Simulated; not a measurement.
# SeCr, a composed functional: a self-consistent calculation at fixed positions

Program: an electronic-structure code (development build), plane waves with its own PAW datasets. The cell is a known structure type with other elements put in, at an estimated volume. It was generated, and needn't be a real material.

## Input

Lengths are in Å, energies in eV and positions fractional. Keys for the starting density, mixing and convergence are left out.

```yaml
crystal:
  lattice:
    - [0.0, 2.54333, 2.54333]
    - [2.54333, 0.0, 2.54333]
    - [2.54333, 2.54333, 0.0]
  atoms:
    - { symbol: Se, position: [0.0, 0.0, 0.0], spin: 0.0 }
    - { symbol: Cr, position: [0.5, 0.5, 0.5], spin: 3.0 }
kpoints:
  mp_grid: { grid: [4, 4, 4], shift: [0, 0, 0] }
magnetization:
  spin_polarized: true
scf:
  occupations: { method: fermi_dirac }
hamiltonian:
  pseudopotentials: { kind: paw }
  xc:
    exchange: hjs_pbesol
    correlation: pbesol
    exx: { coeff: 0.334, omega: 0.188 }
basis:
  ecutwfc: 420
```

## Result

The hybrid ran on the mesh above. Its free energy and density were then corrected to a 6×6×6 mesh, by adding the change that a PBEsol run showed between the two meshes.

- Free energy: -8803.5423 eV per cell, -4401.7711 eV per atom (its zero depends on the PAW datasets)
- Valence electrons: 30
- Spin: collinear
- Total spin moment of the cell: about 3.9 μB

Electrons near each atom are the smooth valence density's integral over a sphere (radii in Å: Se 1.40, Cr 1.40). The spheres may overlap, only waves up to 11 Å⁻¹ are summed, and the values aren't ionic charges. The spin moments are the program's own, from other spheres that don't overlap.

| Atom | Electrons | Spin moment, μB |
|---|---|---|
| Se 1 | 15.37 | -0.09 |
| Cr 2 | 13.32 | 3.58 |

Long-wave Fourier components of the smooth valence density, as the integral over the cell of the density times exp(-iG·r), in electrons:

| h k l | d, Å | Re | Im |
|---|---|---|---|
| 1 1 1 | 2.937 | 1.49 | 0.00 |
| 0 0 1 | 2.937 | 1.49 | 0.00 |
| 0 1 0 | 2.937 | 1.49 | 0.00 |
| 1 0 0 | 2.937 | 1.49 | 0.00 |
| 0 1 1 | 2.543 | 18.1 | 0.00 |
| 1 0 1 | 2.543 | 18.0 | 0.00 |
| 1 1 0 | 2.543 | 18.1 | 0.00 |
| 0 1 -1 | 1.798 | 12.8 | 0.00 |
| 1 0 -1 | 1.798 | 12.9 | 0.00 |
| 1 1 2 | 1.798 | 12.8 | 0.00 |
| 1 2 1 | 1.798 | 12.9 | 0.00 |
| 1 -1 0 | 1.798 | 12.8 | 0.00 |
| 2 1 1 | 1.798 | 12.8 | 0.00 |
| 0 1 2 | 1.534 | 0.98 | 0.00 |

This state isn't known to be the ground state. The atoms' spin moments are those before the correction to the finer mesh.
